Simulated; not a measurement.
# Ti3Te6, r2SCAN: a self-consistent calculation at fixed positions

Program: an electronic-structure code (development build), plane waves with its own PAW datasets. The cell is a slab in vacuum. It was generated, and needn't be a real material.

## Input

Lengths are in Å, energies in eV and positions fractional. Keys for the starting density, mixing and convergence are left out.

```yaml
crystal:
  lattice:
    - [3.801303, 0.0, 0.0]
    - [-1.901168, 3.293191, 0.0]
    - [0.0, 0.0, 33.29746823]
  atoms:
    - { symbol: Ti, position: [0.010288, 0.985991, 0.30296608] }
    - { symbol: Ti, position: [0.990758, 0.981863, 0.49201449] }
    - { symbol: Ti, position: [0.967554, 0.953805, 0.70152494] }
    - { symbol: Te, position: [0.276487, 0.643236, 0.3515832] }
    - { symbol: Te, position: [0.277317, 0.596632, 0.54828883] }
    - { symbol: Te, position: [0.290004, 0.62675, 0.74472534] }
    - { symbol: Te, position: [0.641964, 0.294317, 0.25527466] }
    - { symbol: Te, position: [0.693554, 0.34362, 0.45490737] }
    - { symbol: Te, position: [0.647437, 0.288559, 0.6512539] }
kpoints:
  mp_grid: { grid: [6, 6, 1], shift: [0.0, 0.0, 0.0] }
magnetization:
  spin_polarized: false
scf:
  occupations: { method: fermi_dirac }
  lower_state_search: "off"
hamiltonian:
  pseudopotentials: { kind: paw }
  xc: r2scan
efield:
  axis: 3
  dipole_correction: true
basis:
  ecutwfc: 500
```

## Result

- Free energy: -49488.0432 eV per cell, -5498.6715 eV per atom (its zero depends on the PAW datasets)
- Energy extrapolated to zero smearing: -49487.9904 eV per cell
- Valence electrons: 132
- k-points at the start of the run: 20
- Spin: not polarised

Electrons near each atom are the smooth valence density's integral over a sphere (radii in Å: Ti 1.40, Te 1.40). The spheres may overlap, only waves up to 11 Å⁻¹ are summed, and the values aren't ionic charges.

| Atom | Electrons |
|---|---|
| Ti 1 | 10.92 |
| Ti 2 | 11.09 |
| Ti 3 | 10.98 |
| Te 4 | 14.24 |
| Te 5 | 14.09 |
| Te 6 | 14.31 |
| Te 7 | 14.24 |
| Te 8 | 14.43 |
| Te 9 | 14.18 |

Long-wave Fourier components of the smooth valence density, as its integral over the cell times exp(-iG·r), in electrons:

| h k l | d, Å | Re | Im |
|---|---|---|---|
| 0 0 1 | 33.297 | -69.6 | -0.02 |
| 0 0 2 | 16.649 | -22.0 | 1.34 |
| 0 0 3 | 11.099 | 19.9 | -2.67 |
| 0 0 4 | 8.324 | 33.9 | 2.20 |
| 0 0 5 | 6.660 | -38.7 | -0.96 |
| 0 0 6 | 5.550 | 6.58 | 1.52 |
| 0 0 7 | 4.757 | -0.54 | -4.03 |
| 0 0 8 | 4.162 | 7.30 | 5.95 |
| 0 0 9 | 3.700 | 13.4 | -5.87 |
| 0 0 10 | 3.330 | -37.3 | 5.41 |
| 0 1 0 | 3.293 | -9.73 | -3.28 |
| 1 -1 0 | 3.292 | -11.4 | -1.27 |
| 1 0 0 | 3.292 | 1.17 | -2.81 |
| 0 1 1 | 3.277 | -1.75 | -0.84 |

This state isn't known to be the ground state.
